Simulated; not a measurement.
# GeRhLu2Au2, r2SCAN: a self-consistent calculation at fixed positions

Program: an electronic-structure code (development build), plane waves with its own PAW datasets. The cell is a crystal's, with a point defect. It was generated, and needn't be a real material.

## Input

Lengths are in Å, energies in eV and positions fractional. Keys for the starting density, mixing and convergence are left out.

```yaml
crystal:
  lattice:
    - [4.412484, -0.034905, -0.040638]
    - [-2.236471, 3.882913, -0.056106]
    - [-0.06604, -0.14341, 7.095936]
  atoms:
    - { symbol: Ge, position: [0.323086, 0.586845, 0.291306] }
    - { symbol: Rh, position: [0.688605, 0.313325, 0.807607] }
    - { symbol: Lu, position: [0.035403, 0.017548, 0.002104] }
    - { symbol: Lu, position: [0.002629, 0.051562, 0.527211] }
    - { symbol: Au, position: [0.305563, 0.634537, 0.731585] }
    - { symbol: Au, position: [0.66538, 0.382208, 0.242947] }
kpoints:
  mp_grid: { grid: [5, 5, 3], shift: [0.5, 0.0, 0.0] }
magnetization:
  spin_polarized: false
scf:
  occupations: { method: fermi_dirac }
  lower_state_search: "off"
hamiltonian:
  pseudopotentials: { kind: paw }
  xc: r2scan
basis:
  ecutwfc: 500
```

## Result

- Free energy: -66534.9430 eV per cell, -11089.1572 eV per atom (its zero depends on the PAW datasets)
- Energy extrapolated to zero smearing: -66534.8978 eV per cell
- Valence electrons: 119
- k-points at the start of the run: 38
- Spin: not polarised

Electrons near each atom are the smooth valence density's integral over a sphere (radii in Å: Ge 1.40, Rh 1.40, Lu 1.40, Au 1.40). The spheres may overlap, only waves up to 11 Å⁻¹ are summed, and the values aren't ionic charges.

| Atom | Electrons |
|---|---|
| Ge 1 | 13.51 |
| Rh 2 | 16.43 |
| Lu 3 | 22.83 |
| Lu 4 | 22.89 |
| Au 5 | 18.16 |
| Au 6 | 18.22 |

Long-wave Fourier components of the smooth valence density, as its integral over the cell times exp(-iG·r), in electrons:

| h k l | d, Å | Re | Im |
|---|---|---|---|
| 0 0 1 | 7.091 | 1.31 | 5.63 |
| 0 1 0 | 3.863 | 3.63 | -13.5 |
| 1 -1 0 | 3.858 | 18.2 | 4.30 |
| 1 0 0 | 3.804 | 16.7 | -3.73 |
| 0 0 2 | 3.545 | -8.23 | 2.32 |
| 0 1 -1 | 3.451 | 4.36 | -11.2 |
| 1 0 -1 | 3.404 | -4.33 | -0.90 |
| 1 -1 1 | 3.394 | -8.31 | -22.8 |
| 1 -1 -1 | 3.384 | 5.96 | -7.34 |
| 0 1 1 | 3.336 | 0.46 | 4.99 |
| 1 0 1 | 3.303 | 3.48 | 9.65 |
| 0 1 -2 | 2.666 | 50.9 | 4.97 |
| 1 0 -2 | 2.642 | 48.7 | 5.98 |
| 1 -1 2 | 2.615 | 44.9 | -7.72 |

This state isn't known to be the ground state.
